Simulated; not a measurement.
# Mg2Sb2Cs, r2SCAN: a self-consistent calculation at fixed positions

Program: an electronic-structure code (development build), plane waves with its own PAW datasets. The cell is a known structure type with other elements put in, at an estimated volume. It was generated, and needn't be a real material.

## Input

Lengths are in Å, energies in eV and positions fractional. Keys for the starting density, mixing and convergence are left out.

```yaml
crystal:
  lattice:
    - [2.425196, 4.200561, 0.0]
    - [-2.425196, 4.200561, 0.0]
    - [0.0, 0.0, 8.236514]
  atoms:
    - { symbol: Mg, position: [0.3333, 0.3334, 0.6247] }
    - { symbol: Mg, position: [0.6667, 0.6666, 0.3753] }
    - { symbol: Sb, position: [0.3333, 0.3334, 0.268] }
    - { symbol: Sb, position: [0.6667, 0.6666, 0.732] }
    - { symbol: Cs, position: [0.0, 0.0, 0.0] }
kpoints:
  mp_grid: { grid: [4, 4, 3], shift: [0.0, 0.0, 0.5] }
magnetization:
  spin_polarized: false
scf:
  occupations: { method: fermi_dirac }
  lower_state_search: "off"
hamiltonian:
  pseudopotentials: { kind: paw }
  xc: r2scan
basis:
  ecutwfc: 500
```

## Result

- Free energy: -22539.1523 eV per cell, -4507.8305 eV per atom (its zero depends on the PAW datasets)
- Energy extrapolated to zero smearing: -22539.0876 eV per cell
- Valence electrons: 59
- k-points at the start of the run: 17
- Spin: not polarised

Electrons near each atom are the smooth valence density's integral over a sphere (radii in Å: Mg 1.40, Sb 1.40, Cs 1.40). The spheres may overlap, only waves up to 11 Å⁻¹ are summed, and the values aren't ionic charges.

| Atom | Electrons |
|---|---|
| Mg 1 | 8.81 |
| Mg 2 | 8.81 |
| Sb 3 | 13.18 |
| Sb 4 | 13.18 |
| Cs 5 | 6.74 |

Long-wave Fourier components of the smooth valence density, as its integral over the cell times exp(-iG·r), in electrons:

| h k l | d, Å | Re | Im |
|---|---|---|---|
| 0 0 1 | 8.236 | -8.78 | 0.00 |
| 0 1 0 | 4.201 | -14.3 | 0.00 |
| 1 0 0 | 4.201 | -14.3 | 0.00 |
| 1 1 0 | 4.201 | -14.3 | 0.00 |
| 0 0 2 | 4.118 | -16.8 | 0.00 |
| 0 1 1 | 3.742 | 2.27 | 0.00 |
| 0 1 -1 | 3.742 | 19.7 | 0.00 |
| 1 0 1 | 3.742 | 2.26 | 0.00 |
| 1 0 -1 | 3.742 | 19.7 | 0.00 |
| 1 1 1 | 3.742 | 19.7 | 0.00 |
| 1 1 -1 | 3.742 | 2.26 | 0.00 |
| 0 1 2 | 2.941 | 2.63 | 0.00 |
| 0 1 -2 | 2.941 | 20.1 | 0.00 |
| 1 1 2 | 2.941 | 20.1 | 0.00 |

This state isn't known to be the ground state.
